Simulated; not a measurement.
# V2Cd2Cu2F8Nb, PBE: a self-consistent calculation at fixed positions

Program: an electronic-structure code (development build), plane waves with its own PAW datasets. The cell is a crystal's, with a point defect. It was generated, and needn't be a real material.

## Input

Lengths are in Å, energies in eV and positions fractional. Keys for the starting density, mixing and convergence are left out.

```yaml
crystal:
  lattice:
    - [3.278576, 5.019837, -0.001365]
    - [3.279025, -5.02013, 0.000127]
    - [0.001388, 0.001092, -7.349267]
  atoms:
    - { symbol: V, position: [0.365124, 0.635879, 0.240773] }
    - { symbol: V, position: [0.643001, 0.345881, 0.752616] }
    - { symbol: Cd, position: [0.000779, 0.007442, 0.498233] }
    - { symbol: Cd, position: [0.997976, 0.993275, 0.000922] }
    - { symbol: Cu, position: [0.682223, 0.319841, 0.255466] }
    - { symbol: Cu, position: [0.317903, 0.681165, 0.749458] }
    - { symbol: F, position: [0.725841, 0.767806, 0.251759] }
    - { symbol: F, position: [0.292831, 0.241702, 0.74284] }
    - { symbol: F, position: [0.765532, 0.718309, 0.749043] }
    - { symbol: F, position: [0.2339, 0.284729, 0.249175] }
    - { symbol: F, position: [0.251413, 0.748578, 0.454763] }
    - { symbol: F, position: [0.735046, 0.251673, 0.95953] }
    - { symbol: F, position: [0.755072, 0.255628, 0.545277] }
    - { symbol: F, position: [0.249564, 0.743422, 0.037734] }
    - { symbol: Nb, position: [0.96141, 0.560059, 0.50471] }
  symmetry: { detect: false, time_reversal: true }
kpoints:
  mp_grid: { grid: [4, 4, 3], shift: [0.0, 0.0, 0.0] }
magnetization:
  spin_polarized: true
scf:
  occupations: { method: cold, width: 0.1286 }
  lower_state_search: "off"
hamiltonian:
  pseudopotentials: { kind: paw }
  xc: pbe
total_charge: -2
basis:
  ecutwfc: 420
```

## Result

- Free energy: -46576.3126 eV per cell, -3105.0875 eV per atom (its zero depends on the PAW datasets)
- Energy extrapolated to zero smearing: -46576.3158 eV per cell
- Valence electrons: 175
- k-points at the start of the run: 26
- Spin: collinear
- Total spin moment of the cell: about -1.3 μB

Electrons near each atom are the smooth valence density's integral over a sphere (radii in Å: V 1.40, Cd 1.40, Cu 1.40, F 0.96, Nb 1.40). The spheres may overlap, only waves up to 11 Å⁻¹ are summed, and the values aren't ionic charges. The spin moments are the program's own, from other spheres that don't overlap.

| Atom | Electrons | Spin moment, μB |
|---|---|---|
| V 1 | 12.78 | -1.82 |
| V 2 | 13.22 | 1.30 |
| Cd 3 | 18.87 | 0.01 |
| Cd 4 | 18.67 | 0.00 |
| Cu 5 | 18.38 | -0.02 |
| Cu 6 | 18.29 | -0.01 |
| F 7 | 6.72 | -0.03 |
| F 8 | 6.71 | 0.02 |
| F 9 | 6.70 | 0.03 |
| F 10 | 6.72 | -0.03 |
| F 11 | 7.00 | -0.01 |
| F 12 | 6.76 | 0.03 |
| F 13 | 6.97 | 0.01 |
| F 14 | 6.74 | -0.03 |
| Nb 15 | 13.00 | -0.16 |

Long-wave Fourier components of the smooth valence density, as its integral over the cell times exp(-iG·r), in electrons:

| h k l | d, Å | Re | Im |
|---|---|---|---|
| 0 0 1 | 7.349 | -11.4 | 0.19 |
| 0 1 0 | 5.490 | -5.36 | 3.04 |
| 1 0 0 | 5.490 | 14.9 | 3.16 |
| 1 -1 0 | 5.020 | -1.86 | -5.92 |
| 1 0 1 | 4.399 | -1.92 | -3.14 |
| 0 1 1 | 4.399 | 1.05 | -0.81 |
| 0 1 -1 | 4.398 | 16.0 | -1.27 |
| 1 0 -1 | 4.397 | -17.8 | -2.27 |
| 1 -1 1 | 4.146 | 9.24 | 2.23 |
| 1 -1 -1 | 4.145 | 4.65 | 6.98 |
| 0 0 2 | 3.675 | -15.4 | -0.56 |
| 1 1 0 | 3.279 | 68.7 | 2.94 |
| 1 0 2 | 3.054 | 55.9 | 0.80 |
| 0 1 2 | 3.054 | 45.6 | 4.08 |

This state isn't known to be the ground state.
